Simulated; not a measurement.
# O4Na2Mn2, PBE +U: a self-consistent calculation at fixed positions

Program: an electronic-structure code (development build), plane waves with its own PAW datasets. The cell matches entry 1527918 of the Crystallography Open Database, at 1.028 times its volume per atom.

## Input

Lengths are in Å, energies in eV and positions fractional. Keys for the starting density, mixing and convergence are left out.

```yaml
crystal:
  lattice:
    - [5.68143989, 0.0, 0.0]
    - [5.10648423, -1.44306555, -5.363804]
    - [5.10648423, 1.44306555, -5.363804]
  atoms:
    - { symbol: O, position: [0.1755, 0.1025, 0.1025] }
    - { symbol: O, position: [0.6755, 0.6025, 0.6025] }
    - { symbol: O, position: [0.3245, 0.3975, 0.3975] }
    - { symbol: O, position: [0.8245, 0.8975, 0.8975] }
    - { symbol: Na, position: [0.25, 0.25, 0.25] }
    - { symbol: Na, position: [0.75, 0.75, 0.75] }
    - { symbol: Mn, position: [0.0, 0.0, 0.0], spin: 4.5 }
    - { symbol: Mn, position: [0.5, 0.5, 0.5], spin: -4.5 }
kpoints:
  mp_grid: { grid: [5, 6, 6], shift: [0.5, 0.0, 0.0] }
magnetization:
  spin_polarized: true
scf:
  occupations: { method: fermi_dirac, width: 0.1425 }
hamiltonian:
  pseudopotentials: { kind: paw }
  xc: pbe
  hubbard:
    projectors: all-electron-ortho-atomic
    sites: [{ species: Mn, l: d, u_eff: 2.6 }]
basis:
  ecutwfc: 420
```

## Result

- Free energy: -13041.6082 eV per cell, -1630.2010 eV per atom (its zero depends on the PAW datasets)
- Energy extrapolated to zero smearing: -13041.6051 eV per cell
- Valence electrons: 72
- k-points at the start of the run: 55
- Spin: collinear
- Total spin moment of the cell: about 0.0 μB

Electrons near each atom are the smooth valence density's integral over a sphere (radii in Å: O 0.95, Na 1.40, Mn 1.40). The spheres may overlap, only waves up to 11 Å⁻¹ are summed, and the values aren't ionic charges. The spin moments are the program's own, from other spheres that don't overlap.

| Atom | Electrons | Spin moment, μB |
|---|---|---|
| O 1 | 5.69 | 0.06 |
| O 2 | 5.69 | -0.06 |
| O 3 | 5.69 | -0.06 |
| O 4 | 5.69 | 0.06 |
| Na 5 | 8.52 | 0.00 |
| Na 6 | 8.52 | 0.00 |
| Mn 7 | 14.76 | 3.35 |
| Mn 8 | 14.76 | -3.35 |

Long-wave Fourier components of the smooth valence density, as its integral over the cell times exp(-iG·r), in electrons:

| h k l | d, Å | Re | Im |
|---|---|---|---|
| 0 1 1 | 5.364 | 16.2 | 0.00 |
| 2 2 2 | 2.825 | 7.90 | 0.00 |
| 0 2 2 | 2.682 | 17.6 | 0.00 |
| 2 1 1 | 2.617 | 16.0 | 0.00 |
| 1 0 1 | 2.527 | 3.19 | 0.00 |
| 1 1 0 | 2.527 | 3.19 | 0.00 |
| 1 1 2 | 2.472 | 14.8 | 0.00 |
| 1 2 1 | 2.472 | 14.8 | 0.00 |
| 2 3 3 | 2.396 | 44.2 | 0.00 |
| 1 0 -1 | 2.137 | 39.1 | 0.00 |
| 1 -1 0 | 2.137 | 39.1 | 0.00 |
| 2 0 0 | 2.057 | -2.79 | 0.00 |
| 1 2 3 | 2.041 | -0.18 | 0.00 |
| 1 3 2 | 2.041 | -0.18 | 0.00 |

This state isn't known to be the ground state.
